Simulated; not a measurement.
# Sr2B2Bi2, PBE: a self-consistent calculation at fixed positions

Program: an electronic-structure code (development build), plane waves with its own PAW datasets. The cell is a known structure type with other elements put in, at an estimated volume. It was generated, and needn't be a real material.

## Input

Lengths are in Å, energies in eV and positions fractional. Keys for the starting density, mixing and convergence are left out.

```yaml
crystal:
  lattice:
    - [2.265157, 3.923365, 0.0]
    - [-2.265157, 3.923365, 0.0]
    - [0.0, 0.0, 8.198025]
  atoms:
    - { symbol: Sr, position: [0.3333, 0.3334, 0.25] }
    - { symbol: Sr, position: [0.6666, 0.6667, 0.75] }
    - { symbol: B, position: [0.0, 0.0, 0.0] }
    - { symbol: B, position: [0.0, 0.0, 0.5] }
    - { symbol: Bi, position: [0.3333, 0.3334, 0.75] }
    - { symbol: Bi, position: [0.6666, 0.6667, 0.25] }
kpoints:
  mp_grid: { grid: [5, 5, 3], shift: [0.0, 0.0, 0.5] }
magnetization:
  spin_polarized: false
scf:
  occupations: { method: fermi_dirac }
  lower_state_search: "off"
hamiltonian:
  pseudopotentials: { kind: paw }
  xc: pbe
basis:
  ecutwfc: 420
```

## Result

- Free energy: -32181.5475 eV per cell, -5363.5913 eV per atom (its zero depends on the PAW datasets)
- Energy extrapolated to zero smearing: -32181.5023 eV per cell
- Valence electrons: 56
- k-points at the start of the run: 18
- Spin: not polarised

Electrons near each atom are the smooth valence density's integral over a sphere (radii in Å: Sr 1.40, B 1.15, Bi 1.40). The spheres may overlap, only waves up to 11 Å⁻¹ are summed, and the values aren't ionic charges.

| Atom | Electrons |
|---|---|
| Sr 1 | 8.47 |
| Sr 2 | 8.47 |
| B 3 | 2.06 |
| B 4 | 2.06 |
| Bi 5 | 13.15 |
| Bi 6 | 13.15 |

Long-wave Fourier components of the smooth valence density, as its integral over the cell times exp(-iG·r), in electrons:

| h k l | d, Å | Re | Im |
|---|---|---|---|
| 0 0 2 | 4.099 | -29.7 | 0.00 |
| 0 1 0 | 3.923 | -12.4 | 0.01 |
| 1 0 0 | 3.923 | -12.4 | -0.01 |
| 1 1 0 | 3.923 | -12.4 | 0.00 |
| 0 1 1 | 3.539 | 6.53 | 0.00 |
| 0 1 -1 | 3.539 | -6.53 | 0.00 |
| 1 0 1 | 3.539 | 6.53 | 0.00 |
| 1 0 -1 | 3.539 | -6.53 | 0.00 |
| 1 1 1 | 3.539 | -6.54 | 0.00 |
| 1 1 -1 | 3.539 | 6.54 | 0.00 |
| 0 1 2 | 2.834 | 13.9 | 0.00 |
| 0 1 -2 | 2.834 | 13.9 | 0.00 |
| 1 0 2 | 2.834 | 13.9 | 0.00 |
| 1 0 -2 | 2.834 | 13.9 | 0.00 |

This state isn't known to be the ground state.
